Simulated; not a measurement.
# Sn2LaNi2, r2SCAN with spin-orbit coupling: a self-consistent calculation at fixed positions

Program: an electronic-structure code (development build), plane waves with its own PAW datasets. The cell is strained, with displaced atoms. It was generated, and needn't be a real material.

## Input

Lengths are in Å, energies in eV and positions fractional. Keys for the starting density, mixing and convergence are left out.

```yaml
crystal:
  lattice:
    - [-0.00159, 4.512075, 0.006]
    - [4.557733, -0.00159, 0.024329]
    - [2.250285, 2.24839, -5.174866]
  atoms:
    - { symbol: Sn, position: [0.378124, 0.341727, 0.266293] }
    - { symbol: Sn, position: [0.513856, 0.545379, 0.79769] }
    - { symbol: La, position: [0.96248, 0.891926, 0.012024] }
    - { symbol: Ni, position: [0.704691, 0.270185, 0.487122], spin: 2, spin_axis: [0.37045, 0.37014, -0.85191] }
    - { symbol: Ni, position: [0.338887, 0.753173, 0.456888], spin: 2, spin_axis: [0.37045, 0.37014, -0.85191] }
kpoints:
  mp_grid: { grid: [4, 4, 4], shift: [0.5, 0.0, 0.0] }
magnetization:
  noncollinear: true
  spin_orbit: true
scf:
  occupations: { method: fermi_dirac }
hamiltonian:
  pseudopotentials: { kind: paw_fr }
  xc: r2scan
basis:
  ecutwfc: 500
```

## Result

- Free energy: -29995.5120 eV per cell, -5999.1024 eV per atom (its zero depends on the PAW datasets)
- Energy extrapolated to zero smearing: -29995.4557 eV per cell
- Valence electrons: 75
- k-points at the start of the run: 64
- Spin: spinor wavefunctions, with every site's spin moment under 0.01 μB

Electrons near each atom are the smooth valence density's integral over a sphere (radii in Å: Sn 1.40, La 1.40, Ni 1.38). The spheres may overlap, only waves up to 11 Å⁻¹ are summed, and the values aren't ionic charges.

| Atom | Electrons |
|---|---|
| Sn 1 | 12.73 |
| Sn 2 | 12.62 |
| La 3 | 8.19 |
| Ni 4 | 17.67 |
| Ni 5 | 17.73 |

Long-wave Fourier components of the smooth valence density, as the integral over the cell of the density times exp(-iG·r), in electrons:

| h k l | d, Å | Re | Im |
|---|---|---|---|
| 0 0 1 | 5.190 | -22.3 | -6.72 |
| 0 1 0 | 4.189 | -12.4 | -1.68 |
| 0 1 1 | 4.157 | -4.06 | 1.85 |
| 1 0 0 | 4.142 | -24.2 | -3.04 |
| 1 0 1 | 4.134 | 5.81 | -0.07 |
| 1 -1 0 | 3.208 | -4.19 | -0.57 |
| 1 1 1 | 3.205 | -10.2 | 11.7 |
| 0 1 -1 | 2.770 | 8.05 | 6.72 |
| 1 0 -1 | 2.749 | 19.6 | -0.50 |
| 1 0 2 | 2.742 | 9.63 | -1.77 |
| 0 1 2 | 2.742 | 6.88 | -0.49 |
| 1 1 0 | 2.739 | 31.3 | 2.13 |
| 1 -1 1 | 2.735 | 25.2 | 1.44 |
| 1 -1 -1 | 2.722 | 28.8 | -5.44 |

This state isn't known to be the ground state.
